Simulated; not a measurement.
# YRh3B, r2SCAN with spin-orbit coupling: a self-consistent calculation at fixed positions

Program: an electronic-structure code (development build), plane waves with its own PAW datasets. The cell is strained, with displaced atoms. It was generated, and needn't be a real material.

## Input

Lengths are in Å, energies in eV and positions fractional. Keys for the starting density, mixing and convergence are left out.

```yaml
crystal:
  lattice:
    - [4.152798, 0.039672, 0.040473]
    - [0.039672, 4.044807, 0.018207]
    - [0.040473, 0.018207, 4.12463]
  atoms:
    - { symbol: "Y", position: [0.966436, 0.99073, 0.02702] }
    - { symbol: Rh, position: [0.992232, 0.48714, 0.539239], spin: 1, spin_axis: [0.00981, 0.00441, 0.99994] }
    - { symbol: Rh, position: [0.488391, 0.991752, 0.476853], spin: 1, spin_axis: [0.00981, 0.00441, 0.99994] }
    - { symbol: Rh, position: [0.511538, 0.457151, 0.967144], spin: 1, spin_axis: [0.00981, 0.00441, 0.99994] }
    - { symbol: B, position: [0.510121, 0.505462, 0.500216] }
kpoints:
  mp_grid: { grid: [4, 5, 5], shift: [0.5, 0.5, 0.5] }
magnetization:
  noncollinear: true
  spin_orbit: true
scf:
  occupations: { method: gaussian, width: 0.0135 }
hamiltonian:
  pseudopotentials: { kind: paw_fr }
  xc: r2scan
basis:
  ecutwfc: 500
```

## Result

- Free energy: -23240.1221 eV per cell, -4648.0244 eV per atom (its zero depends on the PAW datasets)
- Energy extrapolated to zero smearing: -23240.1219 eV per cell
- Valence electrons: 65
- k-points at the start of the run: 100
- Spin: spinor wavefunctions
- Total spin moment of the cell: about (0.0, 0.0, 0.5) μB

Electrons near each atom are the smooth valence density's integral over a sphere (radii in Å: Y 1.40, Rh 1.40, B 1.15). The spheres may overlap, only waves up to 11 Å⁻¹ are summed, and the values aren't ionic charges. The spin moments are the program's own, under a smooth weight round each atom that overlaps its neighbours', so an atom can show some of a neighbour's spin and they needn't add up to the total.

| Atom | Electrons | Spin moment (x, y, z), μB |
|---|---|---|
| Y 1 | 9.11 | 0.00, 0.00, -0.02 |
| Rh 2 | 16.65 | 0.00, 0.00, 0.20 |
| Rh 3 | 16.71 | 0.00, 0.00, 0.16 |
| Rh 4 | 16.71 | 0.00, 0.00, 0.17 |
| B 5 | 3.70 | 0.00, 0.00, 0.02 |

Long-wave Fourier components of the smooth valence density, as its integral over the cell times exp(-iG·r), in electrons:

| h k l | d, Å | Re | Im |
|---|---|---|---|
| 1 0 0 | 4.152 | -8.14 | 2.30 |
| 0 0 1 | 4.124 | -7.86 | 2.83 |
| 0 1 0 | 4.044 | -7.47 | -3.38 |
| 1 0 1 | 2.955 | -4.10 | 3.07 |
| 1 1 0 | 2.925 | -4.35 | 0.59 |
| 0 1 1 | 2.900 | -2.92 | -9.22 |
| 1 0 -1 | 2.898 | -3.66 | 0.89 |
| 0 1 -1 | 2.875 | -4.72 | 4.74 |
| 1 -1 0 | 2.869 | -4.77 | -2.62 |
| 1 1 1 | 2.409 | 27.7 | 5.20 |
| 1 1 -1 | 2.364 | 27.2 | 4.50 |
| 1 -1 1 | 2.364 | 27.6 | -2.06 |
| 1 -1 -1 | 2.347 | 26.2 | -2.44 |
| 2 0 0 | 2.076 | 24.3 | 1.85 |

This state isn't known to be the ground state.
